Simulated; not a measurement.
# Pr4Cu4S8, PBE: a self-consistent calculation at fixed positions

Program: an electronic-structure code (development build), plane waves with its own PAW datasets. The cell matches entry 1531685 of the Crystallography Open Database, at 1.031 times its volume per atom.

## Input

Lengths are in Å, energies in eV and positions fractional. Keys for the starting density, mixing and convergence are left out.

```yaml
crystal:
  lattice:
    - [6.623596, 0.0, 0.0]
    - [0.0, 7.298057, 0.0]
    - [-1.047723, 0.0, 6.858077]
  atoms:
    - { symbol: Pr, position: [0.80755, 0.05263, 0.19761] }
    - { symbol: Pr, position: [0.19245, 0.55263, 0.30239] }
    - { symbol: Pr, position: [0.19245, 0.94737, 0.80239] }
    - { symbol: Pr, position: [0.80755, 0.44737, 0.69761] }
    - { symbol: Cu, position: [0.4135, 0.1558, 0.4372] }
    - { symbol: Cu, position: [0.5865, 0.6558, 0.0628] }
    - { symbol: Cu, position: [0.5865, 0.8442, 0.5628] }
    - { symbol: Cu, position: [0.4135, 0.3442, 0.9372] }
    - { symbol: S, position: [0.4116, 0.6161, 0.7196] }
    - { symbol: S, position: [0.5884, 0.1161, 0.7804] }
    - { symbol: S, position: [0.5884, 0.3839, 0.2804] }
    - { symbol: S, position: [0.4116, 0.8839, 0.2196] }
    - { symbol: S, position: [0.0832, 0.2279, 0.5008] }
    - { symbol: S, position: [0.9168, 0.7279, 0.9992] }
    - { symbol: S, position: [0.9168, 0.7721, 0.4992] }
    - { symbol: S, position: [0.0832, 0.2721, 0.0008] }
kpoints:
  mp_grid: { grid: [3, 3, 3], shift: [0.0, 0.5, 0.5] }
magnetization:
  spin_polarized: false
scf:
  occupations: { method: fermi_dirac }
  lower_state_search: "off"
hamiltonian:
  pseudopotentials: { kind: paw }
  xc: pbe
basis:
  ecutwfc: 420
```

## Result

- Free energy: -61475.1950 eV per cell, -3842.1997 eV per atom (its zero depends on the PAW datasets)
- Energy extrapolated to zero smearing: -61474.1785 eV per cell
- Valence electrons: 176
- k-points at the start of the run: 10
- Spin: not polarised

Electrons near each atom are the smooth valence density's integral over a sphere (radii in Å: Pr 1.40, Cu 1.40, S 1.32). The spheres may overlap, only waves up to 11 Å⁻¹ are summed, and the values aren't ionic charges.

| Atom | Electrons |
|---|---|
| Pr 1 | 10.36 |
| Pr 2 | 10.36 |
| Pr 3 | 10.36 |
| Pr 4 | 10.36 |
| Cu 5 | 18.54 |
| Cu 6 | 18.54 |
| Cu 7 | 18.54 |
| Cu 8 | 18.54 |
| S 9 | 5.39 |
| S 10 | 5.39 |
| S 11 | 5.39 |
| S 12 | 5.39 |
| S 13 | 5.40 |
| S 14 | 5.40 |
| S 15 | 5.40 |
| S 16 | 5.40 |

Long-wave Fourier components of the smooth valence density, as its integral over the cell times exp(-iG·r), in electrons:

| h k l | d, Å | Re | Im |
|---|---|---|---|
| 1 0 0 | 6.548 | -45.6 | 0.00 |
| 0 1 1 | 4.998 | -23.8 | 0.00 |
| 0 1 -1 | 4.998 | -23.8 | 0.00 |
| 1 1 0 | 4.874 | -20.8 | 0.00 |
| 1 -1 0 | 4.874 | 20.8 | 0.00 |
| 1 1 -1 | 4.202 | 14.8 | 0.00 |
| 1 -1 -1 | 4.202 | 14.8 | 0.00 |
| 1 1 1 | 3.777 | 39.6 | 0.00 |
| 1 -1 1 | 3.777 | 39.6 | 0.00 |
| 0 2 0 | 3.649 | -13.4 | 0.00 |
| 0 0 2 | 3.429 | 23.3 | 0.00 |
| 2 0 0 | 3.274 | 20.8 | 0.00 |
| 1 0 -2 | 3.246 | -57.0 | 0.00 |
| 0 2 1 | 3.221 | -24.1 | 0.00 |

This state isn't known to be the ground state.
